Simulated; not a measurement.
# Cl12Ge2Na2, PBE: a self-consistent calculation at fixed positions

Program: an electronic-structure code (development build), plane waves with its own PAW datasets. The cell is a known structure type with other elements put in, then strained and with its atoms displaced. It was generated, and needn't be a real material.

## Input

Lengths are in Å, energies in eV and positions fractional. Keys for the starting density, mixing and convergence are left out.

```yaml
crystal:
  lattice:
    - [6.360003, -0.022871, -0.097762]
    - [-0.022871, 6.206733, -0.031593]
    - [-0.163885, -0.052962, 10.518323]
  atoms:
    - { symbol: Cl, position: [0.243838, 0.318653, 0.162694] }
    - { symbol: Cl, position: [0.670916, 0.191677, 0.648153] }
    - { symbol: Cl, position: [0.775306, 0.669164, 0.164367] }
    - { symbol: Cl, position: [0.314288, 0.763188, 0.677445] }
    - { symbol: Cl, position: [0.767261, 0.608806, 0.847775] }
    - { symbol: Cl, position: [0.35633, 0.783597, 0.327439] }
    - { symbol: Cl, position: [0.19897, 0.36062, 0.857203] }
    - { symbol: Cl, position: [0.628087, 0.230775, 0.357248] }
    - { symbol: Ge, position: [0.0053, 0.464891, 0.996846] }
    - { symbol: Ge, position: [0.485217, 0.025781, 0.506644] }
    - { symbol: Na, position: [0.967948, 0.004196, 0.239851] }
    - { symbol: Na, position: [0.973956, 0.033356, 0.758158] }
    - { symbol: Cl, position: [0.78439, 0.195207, 0.005611] }
    - { symbol: Cl, position: [0.780086, 0.83634, 0.484309] }
    - { symbol: Cl, position: [0.220237, 0.76793, 0.982945] }
    - { symbol: Cl, position: [0.234681, 0.210211, 0.473889] }
kpoints:
  mp_grid: { grid: [3, 3, 2], shift: [0.0, 0.5, 0.5] }
magnetization:
  spin_polarized: false
scf:
  occupations: { method: fermi_dirac }
  lower_state_search: "off"
hamiltonian:
  pseudopotentials: { kind: paw }
  xc: pbe
basis:
  ecutwfc: 420
```

## Result

- Free energy: -24527.1771 eV per cell, -1532.9486 eV per atom (its zero depends on the PAW datasets)
- Energy extrapolated to zero smearing: -24526.9338 eV per cell
- Valence electrons: 130
- k-points at the start of the run: 9
- Spin: not polarised

Electrons near each atom are the smooth valence density's integral over a sphere (radii in Å: Cl 1.28, Ge 1.40, Na 1.40). The spheres may overlap, only waves up to 11 Å⁻¹ are summed, and the values aren't ionic charges.

| Atom | Electrons |
|---|---|
| Cl 1 | 6.12 |
| Cl 2 | 6.31 |
| Cl 3 | 6.09 |
| Cl 4 | 6.07 |
| Cl 5 | 6.15 |
| Cl 6 | 6.09 |
| Cl 7 | 6.35 |
| Cl 8 | 6.21 |
| Ge 9 | 13.36 |
| Ge 10 | 13.64 |
| Na 11 | 8.28 |
| Na 12 | 8.29 |
| Cl 13 | 6.24 |
| Cl 14 | 6.19 |
| Cl 15 | 6.13 |
| Cl 16 | 6.38 |

Long-wave Fourier components of the smooth valence density, as its integral over the cell times exp(-iG·r), in electrons:

| h k l | d, Å | Re | Im |
|---|---|---|---|
| 0 0 1 | 10.514 | 1.82 | -1.00 |
| 1 0 0 | 6.358 | 10.6 | 0.86 |
| 0 1 0 | 6.206 | 14.0 | -7.52 |
| 1 0 -1 | 5.517 | 34.1 | -3.09 |
| 0 1 -1 | 5.369 | -34.4 | 2.80 |
| 1 0 1 | 5.367 | 34.3 | 2.17 |
| 0 1 1 | 5.321 | -33.6 | -1.18 |
| 0 0 2 | 5.257 | 12.2 | 4.01 |
| 1 -1 0 | 4.458 | -11.4 | 5.90 |
| 1 1 0 | 4.425 | -9.33 | 2.33 |
| 1 -1 -1 | 4.125 | 2.18 | 12.9 |
| 1 1 -1 | 4.121 | 0.06 | -9.49 |
| 1 0 -2 | 4.114 | -9.89 | -2.33 |
| 1 -1 1 | 4.083 | -2.83 | -0.17 |

This state isn't known to be the ground state.
